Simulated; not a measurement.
# GdSb, PBE: a self-consistent calculation at fixed positions

Program: an electronic-structure code (development build), plane waves with its own PAW datasets. The cell is a known structure type with other elements put in, then strained and with its atoms displaced. It was generated, and needn't be a real material.

## Input

Lengths are in Å, energies in eV and positions fractional. Keys for the starting density, mixing and convergence are left out.

```yaml
crystal:
  lattice:
    - [0.074005, 3.037186, 3.027138]
    - [3.104281, 0.039245, 3.061897]
    - [3.07039, 3.038055, 0.073136]
  atoms:
    - { symbol: Gd, position: [0.03482, 0.984584, 0.915899] }
    - { symbol: Sb, position: [0.575587, 0.453698, 0.483501] }
kpoints:
  mp_grid: { grid: [5, 5, 5], shift: [0.0, 0.5, 0.5] }
magnetization:
  spin_polarized: false
scf:
  occupations: { method: fermi_dirac }
  lower_state_search: "off"
hamiltonian:
  pseudopotentials: { kind: paw }
  xc: pbe
basis:
  ecutwfc: 420
```

## Result

- Free energy: -15811.2728 eV per cell, -7905.6364 eV per atom (its zero depends on the PAW datasets)
- Energy extrapolated to zero smearing: -15810.8532 eV per cell
- Valence electrons: 33
- k-points at the start of the run: 63
- Spin: not polarised

Electrons near each atom are the smooth valence density's integral over a sphere (radii in Å: Gd 1.40, Sb 1.40). The spheres may overlap, only waves up to 11 Å⁻¹ are summed, and the values aren't ionic charges.

| Atom | Electrons |
|---|---|
| Gd 1 | 15.95 |
| Sb 2 | 13.38 |

Long-wave Fourier components of the smooth valence density, as the integral over the cell of the density times exp(-iG·r), in electrons:

| h k l | d, Å | Re | Im |
|---|---|---|---|
| 1 1 1 | 3.565 | 0.84 | 5.59 |
| 0 1 0 | 3.504 | 2.15 | -1.75 |
| 0 0 1 | 3.452 | 0.21 | 4.91 |
| 1 0 0 | 3.451 | 2.59 | 2.03 |
| 0 1 1 | 3.049 | 17.0 | 9.70 |
| 1 0 1 | 3.018 | 18.3 | -0.06 |
| 1 1 0 | 3.006 | 19.2 | -2.92 |
| 1 2 1 | 2.180 | 12.8 | 4.96 |
| 1 1 2 | 2.159 | 10.7 | 6.09 |
| 2 1 1 | 2.143 | 12.5 | -1.95 |
| 1 -1 0 | 2.131 | 11.4 | -6.59 |
| 0 1 -1 | 2.117 | 12.6 | -1.85 |
| 1 0 -1 | 2.104 | 10.4 | -8.23 |
| 1 2 2 | 1.861 | -2.03 | 3.46 |

This state isn't known to be the ground state. Spin polarisation was switched off, and a magnetic state may lie much lower.
